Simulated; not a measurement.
# O8Mo2Hg2, r2SCAN: a self-consistent calculation at fixed positions

Program: an electronic-structure code (development build), plane waves with its own PAW datasets. The cell is strained, with displaced atoms. It was generated, and needn't be a real material.

## Input

Lengths are in Å, energies in eV and positions fractional. Keys for the starting density, mixing and convergence are left out.

```yaml
crystal:
  lattice:
    - [-0.008501, 6.118487, -0.000492]
    - [5.678344, -3.067163, -0.025706]
    - [1.986622, -0.002355, -4.836769]
  atoms:
    - { symbol: O, position: [0.182988, 0.19291, 0.956674] }
    - { symbol: O, position: [0.002859, 0.816731, 0.523739] }
    - { symbol: O, position: [0.809486, 0.789346, 0.044941] }
    - { symbol: O, position: [0.997973, 0.184859, 0.469818] }
    - { symbol: O, position: [0.479649, 0.233274, 0.539599] }
    - { symbol: O, position: [0.24264, 0.766407, 0.990424] }
    - { symbol: O, position: [0.513042, 0.754094, 0.471412] }
    - { symbol: O, position: [0.74628, 0.22406, 0.02689] }
    - { symbol: Mo, position: [0.191385, 0.012172, 0.75145] }
    - { symbol: Mo, position: [0.820565, 0.000548, 0.259682] }
    - { symbol: Hg, position: [0.492672, 0.514258, 0.991904] }
    - { symbol: Hg, position: [0.015195, 0.505859, 0.499602] }
kpoints:
  mp_grid: { grid: [4, 4, 4], shift: [0.5, 0.5, 0.5] }
magnetization:
  spin_polarized: false
scf:
  occupations: { method: fermi_dirac }
  lower_state_search: "off"
hamiltonian:
  pseudopotentials: { kind: paw }
  xc: r2scan
basis:
  ecutwfc: 500
```

## Result

- Free energy: -42136.9635 eV per cell, -3511.4136 eV per atom (its zero depends on the PAW datasets)
- Energy extrapolated to zero smearing: -42136.9635 eV per cell
- Valence electrons: 116
- k-points at the start of the run: 32
- Spin: not polarised

Electrons near each atom are the smooth valence density's integral over a sphere (radii in Å: O 0.95, Mo 1.40, Hg 1.40). The spheres may overlap, only waves up to 11 Å⁻¹ are summed, and the values aren't ionic charges.

| Atom | Electrons |
|---|---|
| O 1 | 5.79 |
| O 2 | 5.74 |
| O 3 | 5.73 |
| O 4 | 5.80 |
| O 5 | 5.74 |
| O 6 | 5.65 |
| O 7 | 5.66 |
| O 8 | 5.65 |
| Mo 9 | 13.89 |
| Mo 10 | 13.64 |
| Hg 11 | 18.55 |
| Hg 12 | 18.49 |

Long-wave Fourier components of the smooth valence density, as its integral over the cell times exp(-iG·r), in electrons:

| h k l | d, Å | Re | Im |
|---|---|---|---|
| 1 -1 0 | 5.290 | 13.9 | 2.83 |
| 1 0 0 | 5.277 | 12.9 | -2.82 |
| 0 1 0 | 5.239 | -1.72 | 1.58 |
| 0 0 1 | 4.828 | -0.60 | 0.30 |
| 0 1 1 | 4.519 | 1.97 | 0.27 |
| 1 -1 -1 | 3.969 | 4.40 | -1.12 |
| 1 0 1 | 3.965 | -4.95 | -1.46 |
| 1 -1 1 | 3.265 | 39.7 | 1.24 |
| 1 0 -1 | 3.261 | -41.6 | 2.06 |
| 1 -2 -1 | 3.074 | -40.0 | -3.22 |
| 1 1 1 | 3.068 | 37.8 | -3.48 |
| 2 -1 0 | 3.059 | -30.1 | -0.10 |
| 1 -2 0 | 3.037 | 9.36 | -3.45 |
| 1 1 0 | 3.030 | 9.68 | 0.56 |

This state isn't known to be the ground state.
